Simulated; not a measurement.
# SeY, PBE: a self-consistent calculation at fixed positions

Program: an electronic-structure code (development build), plane waves with its own PAW datasets. The cell matches entry 1527462 of the Crystallography Open Database, at 1.003 times its volume per atom.

## Input

Lengths are in Å, energies in eV and positions fractional. Keys for the starting density, mixing and convergence are left out.

```yaml
crystal:
  lattice:
    - [0.0, 2.877805, 2.877805]
    - [2.877805, 0.0, 2.877805]
    - [2.877805, 2.877805, 0.0]
  atoms:
    - { symbol: Se, position: [0.5, 0.5, 0.5] }
    - { symbol: "Y", position: [0.0, 0.0, 0.0] }
kpoints:
  mp_grid: { grid: [5, 5, 5], shift: [0.0, 0.0, 0.0] }
magnetization:
  spin_polarized: false
scf:
  occupations: { method: fermi_dirac }
  lower_state_search: "off"
hamiltonian:
  pseudopotentials: { kind: paw }
  xc: pbe
basis:
  ecutwfc: 420
```

## Result

- Free energy: -9321.3413 eV per cell, -4660.6706 eV per atom (its zero depends on the PAW datasets)
- Energy extrapolated to zero smearing: -9321.3225 eV per cell
- Valence electrons: 27
- k-points at the start of the run: 10
- Spin: not polarised

Electrons near each atom are the smooth valence density's integral over a sphere (radii in Å: Se 1.40, Y 1.40). The spheres may overlap, only waves up to 11 Å⁻¹ are summed, and the values aren't ionic charges.

| Atom | Electrons |
|---|---|
| Se 1 | 15.23 |
| Y 2 | 8.89 |

Long-wave Fourier components of the smooth valence density, as its integral over the cell times exp(-iG·r), in electrons:

| h k l | d, Å | Re | Im |
|---|---|---|---|
| 0 0 1 | 3.323 | -5.77 | 0.00 |
| 0 1 0 | 3.323 | -5.77 | 0.00 |
| 1 0 0 | 3.323 | -5.77 | 0.00 |
| 1 1 1 | 3.323 | -5.77 | 0.00 |
| 0 1 1 | 2.878 | 15.6 | 0.00 |
| 1 0 1 | 2.878 | 15.6 | 0.00 |
| 1 1 0 | 2.878 | 15.6 | 0.00 |
| 1 2 1 | 2.035 | 10.8 | 0.00 |
| 2 1 1 | 2.035 | 10.8 | 0.00 |
| 0 1 -1 | 2.035 | 10.8 | 0.00 |
| 1 0 -1 | 2.035 | 10.8 | 0.00 |
| 1 1 2 | 2.035 | 10.8 | 0.00 |
| 1 -1 0 | 2.035 | 10.8 | 0.00 |
| 0 1 2 | 1.735 | -4.60 | 0.00 |

This state isn't known to be the ground state.
